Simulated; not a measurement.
# Os4Dy2, r2SCAN: a self-consistent calculation at fixed positions

Program: an electronic-structure code (development build), plane waves with its own PAW datasets. The cell is a known structure type with other elements put in, then strained and with its atoms displaced. It was generated, and needn't be a real material.

## Input

Lengths are in Å, energies in eV and positions fractional. Keys for the starting density, mixing and convergence are left out.

```yaml
crystal:
  lattice:
    - [0.218079, 3.50607, 3.681536]
    - [3.87174, 0.011685, 3.887931]
    - [3.765303, 3.606028, 0.118121]
  atoms:
    - { symbol: Os, position: [0.614132, 0.635319, 0.626508] }
    - { symbol: Os, position: [0.082278, 0.63649, 0.637797] }
    - { symbol: Os, position: [0.655753, 0.615463, 0.101932] }
    - { symbol: Os, position: [0.608535, 0.148159, 0.61717] }
    - { symbol: Dy, position: [0.976634, 0.989918, 0.035588] }
    - { symbol: Dy, position: [0.240125, 0.243689, 0.259696] }
kpoints:
  mp_grid: { grid: [5, 4, 4], shift: [0.0, 0.0, 0.5] }
magnetization:
  spin_polarized: false
scf:
  occupations: { method: cold, width: 0.0234 }
hamiltonian:
  pseudopotentials: { kind: paw }
  xc: r2scan
basis:
  ecutwfc: 500
```

## Result

- Free energy: -66817.0636 eV per cell, -11136.1773 eV per atom (its zero depends on the PAW datasets)
- Energy extrapolated to zero smearing: -66817.0632 eV per cell
- Valence electrons: 104
- k-points at the start of the run: 40
- Spin: not polarised

Electrons near each atom are the smooth valence density's integral over a sphere (radii in Å: Os 1.40, Dy 1.40). The spheres may overlap, only waves up to 11 Å⁻¹ are summed, and the values aren't ionic charges.

| Atom | Electrons |
|---|---|
| Os 1 | 15.31 |
| Os 2 | 15.58 |
| Os 3 | 15.49 |
| Os 4 | 15.28 |
| Dy 5 | 18.17 |
| Dy 6 | 18.15 |

Long-wave Fourier components of the smooth valence density, as its integral over the cell times exp(-iG·r), in electrons:

| h k l | d, Å | Re | Im |
|---|---|---|---|
| 1 1 1 | 4.350 | -0.80 | -2.79 |
| 0 1 0 | 4.331 | -1.44 | 1.88 |
| 0 0 1 | 4.180 | -1.18 | -0.46 |
| 1 0 0 | 4.026 | 1.75 | 5.95 |
| 1 1 0 | 3.714 | -3.35 | 1.42 |
| 0 1 1 | 3.697 | -3.83 | -2.10 |
| 1 0 1 | 3.548 | 0.73 | -1.25 |
| 1 2 1 | 2.743 | 23.4 | 4.26 |
| 1 1 2 | 2.603 | 22.1 | -3.28 |
| 0 1 -1 | 2.600 | 22.0 | 6.19 |
| 2 1 1 | 2.533 | 22.1 | -1.25 |
| 1 -1 0 | 2.520 | 22.1 | -4.10 |
| 1 0 -1 | 2.513 | 21.7 | 6.15 |
| 1 2 0 | 2.295 | 19.4 | 19.6 |

This state isn't known to be the ground state.
